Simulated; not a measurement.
# Lu2Br2O2, PBE +U: a self-consistent calculation at fixed positions

Program: an electronic-structure code (development build), plane waves with its own PAW datasets. The cell is strained, with displaced atoms. It was generated, and needn't be a real material.

## Input

Lengths are in Å, energies in eV and positions fractional. Keys for the starting density, mixing and convergence are left out.

```yaml
crystal:
  lattice:
    - [3.710255, 0.148902, 0.063789]
    - [0.148902, 3.661893, 0.100295]
    - [0.141554, 0.222564, 8.218749]
  atoms:
    - { symbol: Lu, position: [0.770846, 0.729527, 0.366953] }
    - { symbol: Lu, position: [0.242327, 0.255417, 0.632693] }
    - { symbol: Br, position: [0.241674, 0.259307, 0.166529] }
    - { symbol: Br, position: [0.713725, 0.740987, 0.838838] }
    - { symbol: O, position: [0.726486, 0.21852, 0.504026] }
    - { symbol: O, position: [0.249322, 0.765041, 0.513325] }
kpoints:
  mp_grid: { grid: [5, 5, 3], shift: [0.5, 0.0, 0.5] }
magnetization:
  spin_polarized: false
scf:
  occupations: { method: gaussian, width: 0.0126 }
  lower_state_search: "off"
hamiltonian:
  pseudopotentials: { kind: paw }
  xc: pbe
  hubbard:
    projectors: all-electron-ortho-atomic
    sites: [{ species: Lu, l: f, u_eff: 4.77 }]
basis:
  ecutwfc: 420
```

## Result

- Free energy: -36177.2194 eV per cell, -6029.5366 eV per atom (its zero depends on the PAW datasets)
- Energy extrapolated to zero smearing: -36177.2194 eV per cell
- Valence electrons: 76
- k-points at the start of the run: 38
- Spin: not polarised

Electrons near each atom are the smooth valence density's integral over a sphere (radii in Å: Lu 1.40, Br 1.40, O 0.95). The spheres may overlap, only waves up to 11 Å⁻¹ are summed, and the values aren't ionic charges.

| Atom | Electrons |
|---|---|
| Lu 1 | 23.11 |
| Lu 2 | 23.33 |
| Br 3 | 6.13 |
| Br 4 | 6.14 |
| O 5 | 5.85 |
| O 6 | 5.86 |

Eigenvalues of the Hubbard occupation matrices (for one spin):

- Lu 1 4f: 1.00 1.00 1.00 1.00 1.00 1.00 1.00
- Lu 2 4f: 1.00 1.00 1.00 1.00 1.00 1.00 1.00

Long-wave Fourier components of the smooth valence density, as its integral over the cell times exp(-iG·r), in electrons:

| h k l | d, Å | Re | Im |
|---|---|---|---|
| 0 0 1 | 8.207 | -36.6 | 0.54 |
| 0 0 2 | 4.103 | 2.48 | -1.00 |
| 1 0 0 | 3.700 | 2.01 | -0.30 |
| 0 1 0 | 3.649 | -2.06 | -0.08 |
| 1 0 1 | 3.413 | 19.5 | -1.77 |
| 0 1 1 | 3.401 | 21.1 | 1.56 |
| 1 0 -1 | 3.334 | -23.0 | 2.21 |
| 0 1 -1 | 3.271 | -20.1 | -1.15 |
| 0 1 2 | 2.801 | -35.0 | -1.54 |
| 1 0 2 | 2.791 | -38.3 | 0.89 |
| 0 0 3 | 2.736 | 13.2 | 1.74 |
| 1 1 0 | 2.708 | -28.6 | 0.23 |
| 1 0 -2 | 2.706 | 35.8 | -0.64 |
| 0 1 -2 | 2.659 | 36.7 | 1.70 |

This state isn't known to be the ground state.
